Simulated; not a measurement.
# SnI3NiWFeBa2O6, r2SCAN: a self-consistent calculation at fixed positions

Program: an electronic-structure code (development build), plane waves with its own PAW datasets. The cell is a stack of two films. It was generated, and needn't be a real material.

## Input

Lengths are in Å, energies in eV and positions fractional. Keys for the starting density, mixing and convergence are left out.

```yaml
crystal:
  lattice:
    - [6.020662, -0.079053, -0.01228]
    - [0.074314, -5.881196, -0.045529]
    - [-0.021945, 0.081382, 10.785729]
  atoms:
    - { symbol: Sn, position: [0.022454, 0.695383, 0.142292] }
    - { symbol: I, position: [0.524147, 0.715057, 0.159466] }
    - { symbol: I, position: [0.026313, 0.702598, 0.476477] }
    - { symbol: I, position: [0.05938, 0.206822, 0.147788] }
    - { symbol: Ni, position: [0.5243, 0.208838, 0.465605] }
    - { symbol: W, position: [0.3598, 0.531156, 0.72643] }
    - { symbol: Fe, position: [0.890234, 0.106462, 0.728664] }
    - { symbol: Ba, position: [0.355949, 0.03545, 0.90961] }
    - { symbol: Ba, position: [0.84008, 0.504171, 0.909167] }
    - { symbol: O, position: [0.356376, 0.542532, 0.889563] }
    - { symbol: O, position: [0.091915, 0.779376, 0.711183] }
    - { symbol: O, position: [0.861301, 0.081769, 0.930289] }
    - { symbol: O, position: [0.603841, 0.287885, 0.730288] }
    - { symbol: O, position: [0.595601, 0.837237, 0.725938] }
    - { symbol: O, position: [0.13253, 0.312947, 0.741063] }
kpoints:
  mp_grid: { grid: [3, 3, 2], shift: [0.5, 0.0, 0.0] }
magnetization:
  spin_polarized: false
scf:
  occupations: { method: fermi_dirac, width: 0.0297 }
  lower_state_search: "off"
hamiltonian:
  pseudopotentials: { kind: paw }
  xc: r2scan
basis:
  ecutwfc: 500
```

## Result

- Free energy: -64687.7053 eV per cell, -4312.5137 eV per atom (its zero depends on the PAW datasets)
- Energy extrapolated to zero smearing: -64687.6704 eV per cell
- Valence electrons: 169
- k-points at the start of the run: 10
- Spin: not polarised

Electrons near each atom are the smooth valence density's integral over a sphere (radii in Å: Sn 1.40, I 1.40, Ni 1.38, W 1.40, Fe 1.40, Ba 1.40, O 0.95). The spheres may overlap, only waves up to 11 Å⁻¹ are summed, and the values aren't ionic charges.

| Atom | Electrons |
|---|---|
| Sn 1 | 12.12 |
| I 2 | 15.16 |
| I 3 | 14.95 |
| I 4 | 15.16 |
| Ni 5 | 16.72 |
| W 6 | 12.83 |
| Fe 7 | 15.43 |
| Ba 8 | 7.36 |
| Ba 9 | 7.45 |
| O 10 | 5.79 |
| O 11 | 5.55 |
| O 12 | 5.53 |
| O 13 | 5.64 |
| O 14 | 5.49 |
| O 15 | 5.75 |

Long-wave Fourier components of the smooth valence density, as its integral over the cell times exp(-iG·r), in electrons:

| h k l | d, Å | Re | Im |
|---|---|---|---|
| 0 0 1 | 10.785 | 11.2 | 24.5 |
| 1 0 0 | 6.019 | 11.9 | -4.48 |
| 0 1 0 | 5.879 | -3.17 | -0.26 |
| 0 0 2 | 5.392 | -19.1 | -17.6 |
| 1 0 -1 | 5.264 | 11.6 | 1.87 |
| 1 0 1 | 5.247 | 6.07 | -5.82 |
| 0 1 -1 | 5.195 | -17.2 | 3.25 |
| 0 1 1 | 5.129 | 13.5 | 6.88 |
| 1 1 0 | 4.261 | 14.3 | 18.6 |
| 1 -1 0 | 4.153 | -0.76 | 9.59 |
| 1 0 -2 | 4.024 | -0.04 | 16.2 |
| 1 0 2 | 4.009 | -7.53 | -11.8 |
| 0 1 -2 | 4.004 | -11.6 | -1.33 |
| 1 1 -1 | 3.982 | 15.7 | -59.7 |

This state isn't known to be the ground state.
